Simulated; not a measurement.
# SnAs2S6K2, PBE: a self-consistent calculation at fixed positions

Program: an electronic-structure code (development build), plane waves with its own PAW datasets. The cell is disordered. It was generated, and needn't be a real material.

## Input

Lengths are in Å, energies in eV and positions fractional. Keys for the starting density, mixing and convergence are left out.

```yaml
crystal:
  lattice:
    - [6.720018, -0.947833, -0.052731]
    - [-0.104055, 6.421981, -0.040856]
    - [-0.396345, 0.113589, 6.928503]
  atoms:
    - { symbol: Sn, position: [0.422933, 0.971087, 0.955539] }
    - { symbol: As, position: [0.941557, 0.926925, 0.962045] }
    - { symbol: As, position: [0.194845, 0.320821, 0.968339] }
    - { symbol: S, position: [0.536338, 0.609324, 0.781128] }
    - { symbol: S, position: [0.194033, 0.990036, 0.287785] }
    - { symbol: S, position: [0.94087, 0.541552, 0.129944] }
    - { symbol: S, position: [0.743665, 0.977255, 0.597381] }
    - { symbol: S, position: [0.763999, 0.27022, 0.865586] }
    - { symbol: S, position: [0.452492, 0.203302, 0.606022] }
    - { symbol: K, position: [0.038836, 0.615135, 0.598656] }
    - { symbol: K, position: [0.515118, 0.598443, 0.304154] }
kpoints:
  mp_grid: { grid: [3, 3, 3], shift: [0.0, 0.5, 0.0] }
magnetization:
  spin_polarized: false
scf:
  occupations: { method: fermi_dirac }
  lower_state_search: "off"
hamiltonian:
  pseudopotentials: { kind: paw }
  xc: pbe
basis:
  ecutwfc: 420
```

## Result

- Free energy: -24223.1818 eV per cell, -2202.1074 eV per atom (its zero depends on the PAW datasets)
- Energy extrapolated to zero smearing: -24223.0701 eV per cell
- Valence electrons: 98
- k-points at the start of the run: 14
- Spin: not polarised

Electrons near each atom are the smooth valence density's integral over a sphere (radii in Å: Sn 1.40, As 1.40, S 1.32, K 1.40). The spheres may overlap, only waves up to 11 Å⁻¹ are summed, and the values aren't ionic charges.

| Atom | Electrons |
|---|---|
| Sn 1 | 12.04 |
| As 2 | 13.65 |
| As 3 | 13.64 |
| S 4 | 5.03 |
| S 5 | 5.05 |
| S 6 | 5.07 |
| S 7 | 5.03 |
| S 8 | 5.03 |
| S 9 | 5.01 |
| K 10 | 7.83 |
| K 11 | 7.82 |

Long-wave Fourier components of the smooth valence density, as its integral over the cell times exp(-iG·r), in electrons:

| h k l | d, Å | Re | Im |
|---|---|---|---|
| 0 0 1 | 6.925 | 28.0 | 12.7 |
| 1 0 0 | 6.690 | 3.28 | -7.88 |
| 0 1 0 | 6.345 | 8.38 | 1.19 |
| 1 -1 0 | 5.008 | 8.63 | -0.35 |
| 1 0 -1 | 4.978 | 13.0 | -8.52 |
| 0 1 1 | 4.680 | 17.4 | -2.48 |
| 0 1 -1 | 4.677 | 7.20 | -12.5 |
| 1 0 1 | 4.661 | 3.86 | -8.08 |
| 1 1 0 | 4.283 | -9.61 | 3.69 |
| 1 -1 -1 | 4.157 | 11.1 | 9.57 |
| 1 -1 1 | 3.966 | 5.88 | 0.45 |
| 1 1 -1 | 3.713 | 3.22 | -0.28 |
| 1 1 1 | 3.577 | -18.0 | -8.88 |
| 0 0 2 | 3.463 | 20.1 | 8.71 |

This state isn't known to be the ground state.
